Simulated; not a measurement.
# Ag6S8P2, a composed functional: a self-consistent calculation at fixed positions

Program: an electronic-structure code (development build), plane waves with its own PAW datasets. The cell is a crystal's, with a point defect. It was generated, and needn't be a real material.

## Input

Lengths are in Å, energies in eV and positions fractional. Keys for the starting density, mixing and convergence are left out.

```yaml
crystal:
  lattice:
    - [7.77466, 0.152999, 0.004993]
    - [0.137213, 6.88369, 0.002044]
    - [0.004248, 0.001939, 6.746849]
  atoms:
    - { symbol: Ag, position: [0.998436, 0.633742, 0.11311] }
    - { symbol: Ag, position: [0.494168, 0.35324, 0.615438] }
    - { symbol: S, position: [0.003234, 0.311312, 0.284737] }
    - { symbol: S, position: [0.501503, 0.700962, 0.782269] }
    - { symbol: S, position: [0.997519, 0.580954, 0.731651] }
    - { symbol: S, position: [0.494055, 0.420226, 0.229213] }
    - { symbol: S, position: [0.721708, 0.847575, 0.197637] }
    - { symbol: S, position: [0.787437, 0.158388, 0.69241] }
    - { symbol: Ag, position: [0.286354, 0.836081, 0.186753] }
    - { symbol: S, position: [0.221262, 0.150437, 0.686848] }
    - { symbol: Ag, position: [0.734661, 0.199123, 0.076884] }
    - { symbol: Ag, position: [0.764052, 0.799171, 0.570268] }
    - { symbol: Ag, position: [0.267736, 0.201831, 0.066305] }
    - { symbol: S, position: [0.233494, 0.789287, 0.573716] }
    - { symbol: P, position: [0.004217, 0.305145, 0.595884] }
    - { symbol: P, position: [0.500273, 0.690874, 0.098813] }
kpoints:
  mp_grid: { grid: [3, 3, 3], shift: [0.0, 0.5, 0.5] }
magnetization:
  spin_polarized: false
scf:
  occupations: { method: fermi_dirac }
hamiltonian:
  pseudopotentials: { kind: paw }
  xc:
    exchange: { pbe: { weight: 1.0, kappa: 1.236, mu: 0.1463 } }
    correlation: { pbe: 1.0 }
basis:
  ecutwfc: 420
```

## Result

- Free energy: -53799.4853 eV per cell, -3362.4678 eV per atom (its zero depends on the PAW datasets)
- Energy extrapolated to zero smearing: -53799.3874 eV per cell
- Valence electrons: 172
- k-points at the start of the run: 14
- Spin: not polarised

Electrons near each atom are the smooth valence density's integral over a sphere (radii in Å: Ag 1.40, S 1.32, P 1.39). The spheres may overlap, only waves up to 11 Å⁻¹ are summed, and the values aren't ionic charges.

| Atom | Electrons |
|---|---|
| Ag 1 | 17.99 |
| Ag 2 | 17.93 |
| S 3 | 5.42 |
| S 4 | 5.32 |
| S 5 | 5.34 |
| S 6 | 5.44 |
| S 7 | 5.36 |
| S 8 | 5.38 |
| Ag 9 | 18.42 |
| S 10 | 5.39 |
| Ag 11 | 17.97 |
| Ag 12 | 17.99 |
| Ag 13 | 17.97 |
| S 14 | 5.03 |
| P 15 | 5.33 |
| P 16 | 5.70 |

Long-wave Fourier components of the smooth valence density, as the integral over the cell of the density times exp(-iG·r), in electrons:

| h k l | d, Å | Re | Im |
|---|---|---|---|
| 1 0 0 | 7.770 | -4.38 | -0.40 |
| 0 1 0 | 6.880 | -2.52 | -1.61 |
| 0 0 1 | 6.747 | 15.7 | -16.6 |
| 1 1 0 | 5.255 | -5.00 | 13.0 |
| 1 0 1 | 5.098 | -5.35 | -24.2 |
| 1 0 -1 | 5.091 | 23.0 | -5.72 |
| 1 -1 0 | 5.053 | -0.95 | -15.6 |
| 0 1 1 | 4.818 | 13.3 | -17.3 |
| 0 1 -1 | 4.816 | -3.78 | -4.98 |
| 1 1 1 | 4.148 | -8.54 | -8.87 |
| 1 1 -1 | 4.143 | 7.47 | -2.62 |
| 1 -1 1 | 4.045 | -31.1 | 19.3 |
| 1 -1 -1 | 4.043 | -23.3 | -30.3 |
| 2 0 0 | 3.885 | -21.1 | 9.25 |

This state isn't known to be the ground state.
